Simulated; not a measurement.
# CeS2Na, PBE with spin-orbit coupling: a self-consistent calculation at fixed positions

Program: an electronic-structure code (development build), plane waves with its own PAW datasets. The cell is a known structure type with other elements put in, at an estimated volume. It was generated, and needn't be a real material.

## Input

Lengths are in Å, energies in eV and positions fractional. Keys for the starting density, mixing and convergence are left out.

```yaml
crystal:
  lattice:
    - [2.029524, 3.515238, 0.0]
    - [-2.029524, 3.515238, 0.0]
    - [0.0, -2.343489, 6.787359]
  atoms:
    - { symbol: Ce, position: [0.0, 0.0, 0.0], spin: 1, spin_axis: [-0.81587, 0.41137, -0.40637] }
    - { symbol: S, position: [0.25749, 0.25749, 0.77247] }
    - { symbol: S, position: [0.74251, 0.74251, 0.22753] }
    - { symbol: Na, position: [0.5, 0.5, 0.5] }
kpoints:
  mp_grid: { grid: [5, 5, 3], shift: [0.0, 0.0, 0.5] }
magnetization:
  noncollinear: true
  spin_orbit: true
scf:
  occupations: { method: fermi_dirac }
hamiltonian:
  pseudopotentials: { kind: paw_fr }
  xc: pbe
basis:
  ecutwfc: 420
```

## Result

- Free energy: -9879.1631 eV per cell, -2469.7908 eV per atom (its zero depends on the PAW datasets)
- Energy extrapolated to zero smearing: -9879.0754 eV per cell
- Valence electrons: 33
- k-points at the start of the run: 38
- Spin: spinor wavefunctions
- Total spin moment of the cell: about (0.0, 0.0, -0.8) μB

Electrons near each atom are the smooth valence density's integral over a sphere (radii in Å: Ce 1.40, S 1.32, Na 1.40). The spheres may overlap, only waves up to 11 Å⁻¹ are summed, and the values aren't ionic charges. The spin moments are the program's own, under a smooth weight round each atom that overlaps its neighbours', so an atom can show some of a neighbour's spin and they needn't add up to the total.

| Atom | Electrons | Spin moment (x, y, z), μB |
|---|---|---|
| Ce 1 | 9.36 | 0.00, 0.01, -0.72 |
| S 2 | 5.40 | 0.00, 0.00, 0.01 |
| S 3 | 5.40 | 0.00, 0.00, 0.01 |
| Na 4 | 8.22 | 0.00, 0.00, 0.00 |

Long-wave Fourier components of the smooth valence density, as its integral over the cell times exp(-iG·r), in electrons:

| h k l | d, Å | Re | Im |
|---|---|---|---|
| 0 0 1 | 6.787 | 2.87 | 0.00 |
| 0 1 0 | 3.464 | -1.67 | 0.00 |
| 1 0 0 | 3.464 | -1.67 | 0.00 |
| 1 1 -1 | 3.464 | -1.67 | 0.00 |
| 0 0 2 | 3.394 | 6.29 | 0.00 |
| 1 1 0 | 3.323 | 5.99 | 0.00 |
| 0 1 -1 | 3.323 | 5.99 | 0.00 |
| 1 0 -1 | 3.323 | 5.99 | 0.00 |
| 0 1 1 | 2.893 | 15.8 | 0.00 |
| 1 0 1 | 2.893 | 15.8 | 0.00 |
| 1 1 -2 | 2.893 | 15.8 | 0.00 |
| 1 1 1 | 2.661 | -3.64 | 0.00 |
| 0 1 -2 | 2.661 | -3.64 | 0.00 |
| 1 0 -2 | 2.661 | -3.64 | 0.00 |

This state isn't known to be the ground state. An open f shell has many self-consistent states, and a run often ends in a higher one.
